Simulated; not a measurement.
# Ag4Ca2, a composed functional: a self-consistent calculation at fixed positions

Program: an electronic-structure code (development build), plane waves with its own PAW datasets. The cell is a known structure type with other elements put in, at an estimated volume. It was generated, and needn't be a real material.

## Input

Lengths are in Å, energies in eV and positions fractional. Keys for the starting density, mixing and convergence are left out.

```yaml
crystal:
  lattice:
    - [0.0, 4.063164, 4.063164]
    - [4.063164, 0.0, 4.063164]
    - [4.063164, 4.063164, 0.0]
  atoms:
    - { symbol: Ag, position: [0.625, 0.625, 0.625] }
    - { symbol: Ag, position: [0.125, 0.625, 0.625] }
    - { symbol: Ag, position: [0.625, 0.625, 0.125] }
    - { symbol: Ag, position: [0.625, 0.125, 0.625] }
    - { symbol: Ca, position: [0.0, 0.0, 0.0] }
    - { symbol: Ca, position: [0.25, 0.25, 0.25] }
kpoints:
  mp_grid: { grid: [2, 2, 2], shift: [0, 0, 0] }
magnetization:
  spin_polarized: false
scf:
  occupations: { method: fermi_dirac, width: 0.1493 }
hamiltonian:
  pseudopotentials: { kind: paw }
  xc:
    exchange: pbe
    correlation: pbe
    exx: [{ coeff: 0.201, omega: 1.077 }, { coeff: 0.126 }]
basis:
  ecutwfc: 420
```

## Result

The hybrid ran on the mesh above. Its free energy and density were then corrected to a 4×4×4 mesh, by adding the change that a PBE run showed between the two meshes.

- Free energy: -34007.2747 eV per cell, -5667.8791 eV per atom (its zero depends on the PAW datasets)
- Valence electrons: 96
- k-points at the start of the run: 3
- Spin: not polarised

Electrons near each atom are the smooth valence density's integral over a sphere (radii in Å: Ag 1.40, Ca 1.40). The spheres may overlap, only waves up to 11 Å⁻¹ are summed, and the values aren't ionic charges.

| Atom | Electrons |
|---|---|
| Ag 1 | 18.10 |
| Ag 2 | 18.10 |
| Ag 3 | 18.10 |
| Ag 4 | 18.10 |
| Ca 5 | 8.36 |
| Ca 6 | 8.36 |

Long-wave Fourier components of the smooth valence density, as the integral over the cell of the density times exp(-iG·r), in electrons:

| h k l | d, Å | Re | Im |
|---|---|---|---|
| 0 0 1 | 4.692 | -15.1 | 15.1 |
| 0 1 0 | 4.692 | -15.1 | 15.1 |
| 1 0 0 | 4.692 | -15.1 | 15.1 |
| 1 1 1 | 4.692 | -15.1 | -15.1 |
| 0 1 -1 | 2.873 | 10.7 | 0.00 |
| 1 0 -1 | 2.873 | 10.7 | 0.00 |
| 1 1 2 | 2.873 | 10.7 | 0.00 |
| 1 2 1 | 2.873 | 10.7 | 0.00 |
| 1 -1 0 | 2.873 | 10.7 | 0.00 |
| 2 1 1 | 2.873 | 10.7 | 0.00 |
| 0 1 2 | 2.450 | 19.6 | 19.6 |
| 0 2 1 | 2.450 | 19.6 | 19.6 |
| 1 0 2 | 2.450 | 19.6 | 19.6 |
| 1 2 2 | 2.450 | 19.6 | -19.6 |

This state isn't known to be the ground state.
